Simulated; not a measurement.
# Y2O4Cu2, r2SCAN: a self-consistent calculation at fixed positions

Program: an electronic-structure code (development build), plane waves with its own PAW datasets. The cell is disordered. It was generated, and needn't be a real material.

## Input

Lengths are in Å, energies in eV and positions fractional. Keys for the starting density, mixing and convergence are left out.

```yaml
crystal:
  lattice:
    - [5.13038, -0.318217, 0.837573]
    - [0.972905, 5.035692, 0.408571]
    - [0.424473, -0.469712, 5.224659]
  atoms:
    - { symbol: "Y", position: [0.798282, 0.049828, 0.078291] }
    - { symbol: "Y", position: [0.726124, 0.478415, 0.592784] }
    - { symbol: O, position: [0.00112, 0.86829, 0.463353] }
    - { symbol: O, position: [0.660081, 0.987259, 0.63983] }
    - { symbol: O, position: [0.342057, 0.250442, 0.965665] }
    - { symbol: O, position: [0.421308, 0.86223, 0.907328] }
    - { symbol: Cu, position: [0.34445, 0.583094, 0.23738] }
    - { symbol: Cu, position: [0.252575, 0.13771, 0.588896] }
kpoints:
  mp_grid: { grid: [4, 4, 4], shift: [0.5, 0.5, 0.0] }
magnetization:
  spin_polarized: false
scf:
  occupations: { method: fermi_dirac, width: 0.0565 }
  lower_state_search: "off"
hamiltonian:
  pseudopotentials: { kind: paw }
  xc: r2scan
basis:
  ecutwfc: 500
```

## Result

- Free energy: -23249.9453 eV per cell, -2906.2432 eV per atom (its zero depends on the PAW datasets)
- Energy extrapolated to zero smearing: -23249.9271 eV per cell
- Valence electrons: 84
- k-points at the start of the run: 32
- Spin: not polarised

Electrons near each atom are the smooth valence density's integral over a sphere (radii in Å: Y 1.40, O 0.95, Cu 1.40). The spheres may overlap, only waves up to 11 Å⁻¹ are summed, and the values aren't ionic charges.

| Atom | Electrons |
|---|---|
| Y 1 | 8.59 |
| Y 2 | 8.66 |
| O 3 | 5.51 |
| O 4 | 5.51 |
| O 5 | 5.46 |
| O 6 | 5.47 |
| Cu 7 | 18.22 |
| Cu 8 | 18.23 |

Long-wave Fourier components of the smooth valence density, as the integral over the cell of the density times exp(-iG·r), in electrons:

| h k l | d, Å | Re | Im |
|---|---|---|---|
| 0 0 1 | 5.101 | -11.7 | -0.32 |
| 0 1 0 | 5.093 | 8.35 | -4.94 |
| 1 0 0 | 4.999 | -14.0 | -18.7 |
| 1 0 1 | 4.112 | -14.2 | 4.91 |
| 1 1 0 | 3.851 | 2.91 | 1.45 |
| 0 1 -1 | 3.656 | -16.1 | -13.2 |
| 0 1 1 | 3.554 | 10.0 | 21.6 |
| 1 1 1 | 3.357 | 23.5 | -14.4 |
| 1 -1 0 | 3.338 | 13.3 | 4.92 |
| 1 0 -1 | 3.199 | -1.29 | 2.35 |
| 1 -1 1 | 3.062 | 9.89 | 19.1 |
| 1 1 -1 | 2.852 | -9.18 | 32.1 |
| 1 -1 -1 | 2.585 | -28.6 | 14.8 |
| 0 0 2 | 2.550 | 4.55 | -18.5 |

This state isn't known to be the ground state.
